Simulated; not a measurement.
# Au2K2Se2C2H4Cl2F2, PBE: a self-consistent calculation at fixed positions

Program: an electronic-structure code (development build), plane waves with its own PAW datasets. The cell is a stack of two films. It was generated, and needn't be a real material.

## Input

Lengths are in Å, energies in eV and positions fractional. Keys for the starting density, mixing and convergence are left out.

```yaml
crystal:
  lattice:
    - [4.927523, 0.040729, -0.010222]
    - [-0.601863, -5.089941, -0.051041]
    - [-0.030126, 0.142247, 14.057319]
  atoms:
    - { symbol: Au, position: [0.915611, 0.76124, 0.467549] }
    - { symbol: Au, position: [0.919457, 0.745455, 0.205796] }
    - { symbol: K, position: [0.53915, 0.124042, 0.334748] }
    - { symbol: K, position: [0.229987, 0.36833, 0.067161] }
    - { symbol: Se, position: [0.119059, 0.561929, 0.325664] }
    - { symbol: Se, position: [0.713781, 0.95573, 0.064371] }
    - { symbol: C, position: [0.968282, 0.114478, 0.667977] }
    - { symbol: C, position: [0.481526, 0.061502, 0.916695] }
    - { symbol: H, position: [0.701275, 0.12815, 0.649249] }
    - { symbol: H, position: [0.209788, 0.056981, 0.943995] }
    - { symbol: H, position: [0.987627, 0.936508, 0.693301] }
    - { symbol: H, position: [0.49056, 0.262626, 0.878464] }
    - { symbol: Cl, position: [0.103829, 0.352827, 0.736165] }
    - { symbol: Cl, position: [0.566299, 0.823215, 0.841229] }
    - { symbol: F, position: [0.147908, 0.095497, 0.594786] }
    - { symbol: F, position: [0.647781, 0.643235, 0.586115] }
kpoints:
  mp_grid: { grid: [4, 4, 2], shift: [0.5, 0.5, 0.5] }
magnetization:
  spin_polarized: false
scf:
  occupations: { method: fermi_dirac, width: 0.0271 }
  lower_state_search: "off"
hamiltonian:
  pseudopotentials: { kind: paw }
  xc: pbe
basis:
  ecutwfc: 420
```

## Result

- Free energy: -44651.5906 eV per cell, -2790.7244 eV per atom (its zero depends on the PAW datasets)
- Energy extrapolated to zero smearing: -44651.5902 eV per cell
- Valence electrons: 128
- k-points at the start of the run: 16
- Spin: not polarised

Electrons near each atom are the smooth valence density's integral over a sphere (radii in Å: Au 1.40, K 1.40, Se 1.40, C 1.06, H 0.66, Cl 1.28, F 0.96). The spheres may overlap, only waves up to 11 Å⁻¹ are summed, and the values aren't ionic charges.

| Atom | Electrons |
|---|---|
| Au 1 | 17.70 |
| Au 2 | 17.98 |
| K 3 | 7.81 |
| K 4 | 7.85 |
| Se 5 | 15.25 |
| Se 6 | 14.93 |
| C 7 | 4.90 |
| C 8 | 3.89 |
| H 9 | 0.62 |
| H 10 | 0.62 |
| H 11 | 1.02 |
| H 12 | 0.77 |
| Cl 13 | 6.58 |
| Cl 14 | 6.39 |
| F 15 | 6.84 |
| F 16 | 6.60 |

Long-wave Fourier components of the smooth valence density, as its integral over the cell times exp(-iG·r), in electrons:

| h k l | d, Å | Re | Im |
|---|---|---|---|
| 0 0 1 | 14.055 | -8.86 | -24.7 |
| 0 0 2 | 7.027 | 1.06 | -7.74 |
| 0 1 0 | 5.084 | 9.20 | 28.1 |
| 1 0 0 | 4.889 | 27.4 | 13.7 |
| 0 1 -1 | 4.812 | -8.67 | -19.6 |
| 0 1 1 | 4.750 | 32.9 | -2.72 |
| 0 0 3 | 4.685 | 5.30 | -3.36 |
| 1 0 -1 | 4.627 | -25.0 | 19.6 |
| 1 0 1 | 4.608 | -14.4 | -13.3 |
| 0 1 -2 | 4.160 | 16.5 | 12.5 |
| 0 1 2 | 4.080 | 11.1 | -6.87 |
| 1 0 -2 | 4.026 | -19.4 | 18.8 |
| 1 0 2 | 4.001 | 1.56 | 2.63 |
| 1 -1 0 | 3.768 | 13.2 | 0.96 |

This state isn't known to be the ground state.
